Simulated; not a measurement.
# ErIn, r2SCAN: a self-consistent calculation at fixed positions

Program: an electronic-structure code (development build), plane waves with its own PAW datasets. The cell is a known structure type with other elements put in, at an estimated volume. It was generated, and needn't be a real material.

## Input

Lengths are in Å, energies in eV and positions fractional. Keys for the starting density, mixing and convergence are left out.

```yaml
crystal:
  lattice:
    - [0.0, 2.98498, 2.98498]
    - [2.98498, 0.0, 2.98498]
    - [2.98498, 2.98498, 0.0]
  atoms:
    - { symbol: Er, position: [0.0, 0.0, 0.0] }
    - { symbol: In, position: [0.5, 0.5, 0.5] }
kpoints:
  mp_grid: { grid: [5, 5, 5], shift: [0.0, 0.0, 0.0] }
magnetization:
  spin_polarized: false
scf:
  occupations: { method: fermi_dirac, width: 0.1111 }
  lower_state_search: standard
hamiltonian:
  pseudopotentials: { kind: paw }
  xc: r2scan
basis:
  ecutwfc: 500
```

## Result

- Free energy: -17708.6827 eV per cell, -8854.3413 eV per atom (its zero depends on the PAW datasets)
- Energy extrapolated to zero smearing: -17708.4526 eV per cell
- Valence electrons: 35
- k-points at the start of the run: 63 (the crystal's symmetry wasn't imposed)
- Spin: not polarised

Electrons near each atom are the smooth valence density's integral over a sphere (radii in Å: Er 1.40, In 1.40). The spheres may overlap, only waves up to 11 Å⁻¹ are summed, and the values aren't ionic charges.

| Atom | Electrons |
|---|---|
| Er 1 | 20.03 |
| In 2 | 11.66 |

Long-wave Fourier components of the smooth valence density, as its integral over the cell times exp(-iG·r), in electrons:

| h k l | d, Å | Re | Im |
|---|---|---|---|
| 0 0 1 | 3.447 | 7.28 | 0.00 |
| 0 1 0 | 3.447 | 7.29 | 0.00 |
| 1 0 0 | 3.447 | 7.28 | 0.00 |
| 1 1 1 | 3.447 | 7.28 | 0.00 |
| 0 1 1 | 2.985 | 21.9 | 0.00 |
| 1 0 1 | 2.985 | 21.9 | 0.00 |
| 1 1 0 | 2.985 | 21.9 | 0.00 |
| 0 1 -1 | 2.111 | 16.0 | 0.00 |
| 1 0 -1 | 2.111 | 16.1 | 0.00 |
| 1 1 2 | 2.111 | 16.1 | 0.00 |
| 1 2 1 | 2.111 | 16.0 | 0.00 |
| 1 -1 0 | 2.111 | 16.0 | 0.00 |
| 2 1 1 | 2.111 | 16.1 | 0.00 |
| 0 1 2 | 1.800 | 5.05 | 0.00 |

This state isn't known to be the ground state.
